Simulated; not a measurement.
# Li2CaF8Hf, PBE: a self-consistent calculation at fixed positions

Program: an electronic-structure code (development build), plane waves with its own PAW datasets. The cell is strained, with displaced atoms. It was generated, and needn't be a real material.

## Input

Lengths are in Å, energies in eV and positions fractional. Keys for the starting density, mixing and convergence are left out.

```yaml
crystal:
  lattice:
    - [0.048493, 5.195053, -0.004045]
    - [5.053125, 0.048493, -0.135404]
    - [2.690352, 2.625941, -5.123758]
  atoms:
    - { symbol: Li, position: [0.477301, 0.531817, 0.008731] }
    - { symbol: Ca, position: [0.040679, 0.01373, 0.98713] }
    - { symbol: F, position: [0.584309, 0.714182, 0.163797] }
    - { symbol: F, position: [0.278058, 0.701953, 0.857247] }
    - { symbol: F, position: [0.250895, 0.123696, 0.209153] }
    - { symbol: F, position: [0.866063, 0.369784, 0.870711] }
    - { symbol: F, position: [0.022842, 0.538442, 0.386771] }
    - { symbol: F, position: [0.364023, 0.325764, 0.660025] }
    - { symbol: F, position: [0.667009, 0.059377, 0.336626] }
    - { symbol: F, position: [0.98047, 0.958906, 0.612411] }
    - { symbol: Hf, position: [0.272144, 0.800035, 0.483496] }
    - { symbol: Li, position: [0.728886, 0.284727, 0.521799] }
kpoints:
  mp_grid: { grid: [4, 4, 4], shift: [0.0, 0.0, 0.0] }
magnetization:
  spin_polarized: false
scf:
  occupations: { method: cold, width: 0.0155 }
  lower_state_search: "off"
hamiltonian:
  pseudopotentials: { kind: paw }
  xc: pbe
basis:
  ecutwfc: 420
```

## Result

- Free energy: -24431.4574 eV per cell, -2035.9548 eV per atom (its zero depends on the PAW datasets)
- Energy extrapolated to zero smearing: -24431.4574 eV per cell
- Valence electrons: 98
- k-points at the start of the run: 36
- Spin: not polarised

Electrons near each atom are the smooth valence density's integral over a sphere (radii in Å: Li 1.40, Ca 1.40, F 0.96, Hf 1.40). The spheres may overlap, only waves up to 11 Å⁻¹ are summed, and the values aren't ionic charges.

| Atom | Electrons |
|---|---|
| Li 1 | 4.25 |
| Ca 2 | 9.02 |
| F 3 | 6.75 |
| F 4 | 6.78 |
| F 5 | 6.89 |
| F 6 | 6.76 |
| F 7 | 6.75 |
| F 8 | 6.80 |
| F 9 | 6.76 |
| F 10 | 6.91 |
| Hf 11 | 24.89 |
| Li 12 | 4.44 |

Long-wave Fourier components of the smooth valence density, as its integral over the cell times exp(-iG·r), in electrons:

| h k l | d, Å | Re | Im |
|---|---|---|---|
| 0 0 1 | 5.048 | -17.0 | -3.61 |
| 1 0 1 | 4.620 | 5.28 | 22.8 |
| 1 0 0 | 4.617 | 4.62 | -24.9 |
| 0 1 1 | 4.616 | -1.21 | -20.9 |
| 0 1 0 | 4.419 | 10.7 | 15.8 |
| 1 1 1 | 3.654 | -12.8 | 4.77 |
| 1 -1 0 | 3.586 | -14.4 | -0.82 |
| 1 1 2 | 3.018 | 28.4 | -4.05 |
| 1 -1 -1 | 2.978 | 19.5 | 3.36 |
| 1 1 0 | 2.906 | 21.7 | -8.88 |
| 0 1 2 | 2.873 | 0.44 | 9.62 |
| 1 -1 1 | 2.872 | 22.6 | 8.00 |
| 1 0 2 | 2.826 | 6.11 | -3.85 |
| 1 0 -1 | 2.824 | -2.32 | 6.49 |

This state isn't known to be the ground state.
